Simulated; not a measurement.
# Nd2As2, r2SCAN: a self-consistent calculation at fixed positions

Program: an electronic-structure code (development build), plane waves with its own PAW datasets. The cell is strained, with displaced atoms. It was generated, and needn't be a real material.

## Input

Lengths are in Å, energies in eV and positions fractional. Keys for the starting density, mixing and convergence are left out.

```yaml
crystal:
  lattice:
    - [-3.102567, 6.090981, 3.04727]
    - [3.073843, -0.049029, 3.116604]
    - [3.039849, 3.021649, -0.015035]
  atoms:
    - { symbol: Nd, position: [0.006824, 0.976016, 0.993387] }
    - { symbol: Nd, position: [0.49839, 0.493871, 0.011199] }
    - { symbol: As, position: [0.252491, 0.747025, 0.490635] }
    - { symbol: As, position: [0.762854, 0.254127, 0.483728] }
kpoints:
  mp_grid: { grid: [3, 5, 5], shift: [0.5, 0.5, 0.0] }
magnetization:
  spin_polarized: false
scf:
  occupations: { method: fermi_dirac, width: 0.032 }
  lower_state_search: standard
hamiltonian:
  pseudopotentials: { kind: paw }
  xc: r2scan
basis:
  ecutwfc: 500
```

## Result

- Free energy: -24420.1581 eV per cell, -6105.0395 eV per atom (its zero depends on the PAW datasets)
- Energy extrapolated to zero smearing: -24420.0743 eV per cell
- Valence electrons: 58
- k-points at the start of the run: 38
- Spin: not polarised

Electrons near each atom are the smooth valence density's integral over a sphere (radii in Å: Nd 1.40, As 1.40). The spheres may overlap, only waves up to 11 Å⁻¹ are summed, and the values aren't ionic charges.

| Atom | Electrons |
|---|---|
| Nd 1 | 11.42 |
| Nd 2 | 11.40 |
| As 3 | 14.19 |
| As 4 | 14.15 |

Long-wave Fourier components of the smooth valence density, as its integral over the cell times exp(-iG·r), in electrons:

| h k l | d, Å | Re | Im |
|---|---|---|---|
| 1 0 0 | 7.079 | 0.90 | -0.66 |
| 0 1 0 | 3.764 | -0.60 | 0.94 |
| 0 1 1 | 3.682 | -0.13 | 1.81 |
| 1 0 1 | 3.679 | -0.23 | 0.48 |
| 1 -1 0 | 3.592 | -6.89 | -0.76 |
| 0 0 1 | 3.540 | -6.77 | -2.04 |
| 2 0 0 | 3.539 | -6.70 | 1.65 |
| 1 1 1 | 3.517 | -6.90 | 0.35 |
| 1 1 0 | 3.106 | 34.2 | -0.03 |
| 1 -1 -1 | 3.064 | 33.5 | -3.84 |
| 2 0 1 | 3.045 | 33.6 | -0.95 |
| 2 -1 0 | 2.837 | -1.00 | -1.24 |
| 1 0 -1 | 2.821 | -1.05 | -0.86 |
| 2 1 1 | 2.796 | -1.30 | 0.75 |

This state isn't known to be the ground state.
